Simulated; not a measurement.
# RbHgN3O6, r2SCAN: a self-consistent calculation at fixed positions

Program: an electronic-structure code (development build), plane waves with its own PAW datasets. The cell is disordered. It was generated, and needn't be a real material.

## Input

Lengths are in Å, energies in eV and positions fractional. Keys for the starting density, mixing and convergence are left out.

```yaml
crystal:
  lattice:
    - [5.359246, -0.266178, 0.110415]
    - [0.029115, 5.413523, 0.055048]
    - [0.454576, -0.77391, 5.844714]
  atoms:
    - { symbol: Rb, position: [0.882207, 0.450641, 0.093381] }
    - { symbol: Hg, position: [0.674398, 0.753161, 0.64335] }
    - { symbol: "N", position: [0.806862, 0.195641, 0.597741] }
    - { symbol: "N", position: [0.401156, 0.258359, 0.855404] }
    - { symbol: "N", position: [0.068237, 0.958773, 0.78213] }
    - { symbol: O, position: [0.358403, 0.544842, 0.348741] }
    - { symbol: O, position: [0.326525, 0.804374, 0.948036] }
    - { symbol: O, position: [0.258389, 0.538196, 0.679196] }
    - { symbol: O, position: [0.573702, 0.961032, 0.158116] }
    - { symbol: O, position: [0.458821, 0.257189, 0.508067] }
    - { symbol: O, position: [0.127522, 0.98247, 0.218325] }
kpoints:
  mp_grid: { grid: [4, 4, 3], shift: [0.5, 0.5, 0.5] }
magnetization:
  spin_polarized: false
scf:
  occupations: { method: fermi_dirac, width: 0.1146 }
hamiltonian:
  pseudopotentials: { kind: paw }
  xc: r2scan
basis:
  ecutwfc: 500
```

## Result

- Free energy: -21630.7017 eV per cell, -1966.4274 eV per atom (its zero depends on the PAW datasets)
- Energy extrapolated to zero smearing: -21630.4667 eV per cell
- Valence electrons: 80
- k-points at the start of the run: 24
- Spin: not polarised

Electrons near each atom are the smooth valence density's integral over a sphere (radii in Å: Rb 1.40, Hg 1.40, N 1.02, O 0.95). The spheres may overlap, only waves up to 11 Å⁻¹ are summed, and the values aren't ionic charges.

| Atom | Electrons |
|---|---|
| Rb 1 | 7.46 |
| Hg 2 | 18.27 |
| N 3 | 4.13 |
| N 4 | 4.04 |
| N 5 | 4.09 |
| O 6 | 5.20 |
| O 7 | 5.21 |
| O 8 | 5.22 |
| O 9 | 5.17 |
| O 10 | 5.17 |
| O 11 | 5.14 |

Long-wave Fourier components of the smooth valence density, as its integral over the cell times exp(-iG·r), in electrons:

| h k l | d, Å | Re | Im |
|---|---|---|---|
| 0 0 1 | 5.841 | -6.64 | 12.3 |
| 0 1 0 | 5.372 | 1.17 | 11.9 |
| 1 0 0 | 5.335 | -13.2 | 2.02 |
| 0 1 -1 | 4.206 | 13.5 | 0.07 |
| 1 0 1 | 4.149 | 2.18 | -12.0 |
| 1 -1 0 | 3.847 | 7.23 | 6.58 |
| 1 0 -1 | 3.758 | 13.7 | -3.51 |
| 0 1 1 | 3.743 | -2.72 | -2.58 |
| 1 1 0 | 3.726 | -3.66 | -2.00 |
| 1 -1 1 | 3.470 | -19.8 | 3.06 |
| 1 1 -1 | 3.158 | 3.79 | -3.69 |
| 1 1 1 | 3.125 | -0.38 | -13.2 |
| 1 -1 -1 | 3.006 | -8.91 | -17.2 |
| 0 0 2 | 2.921 | -6.00 | -16.9 |

This state isn't known to be the ground state.
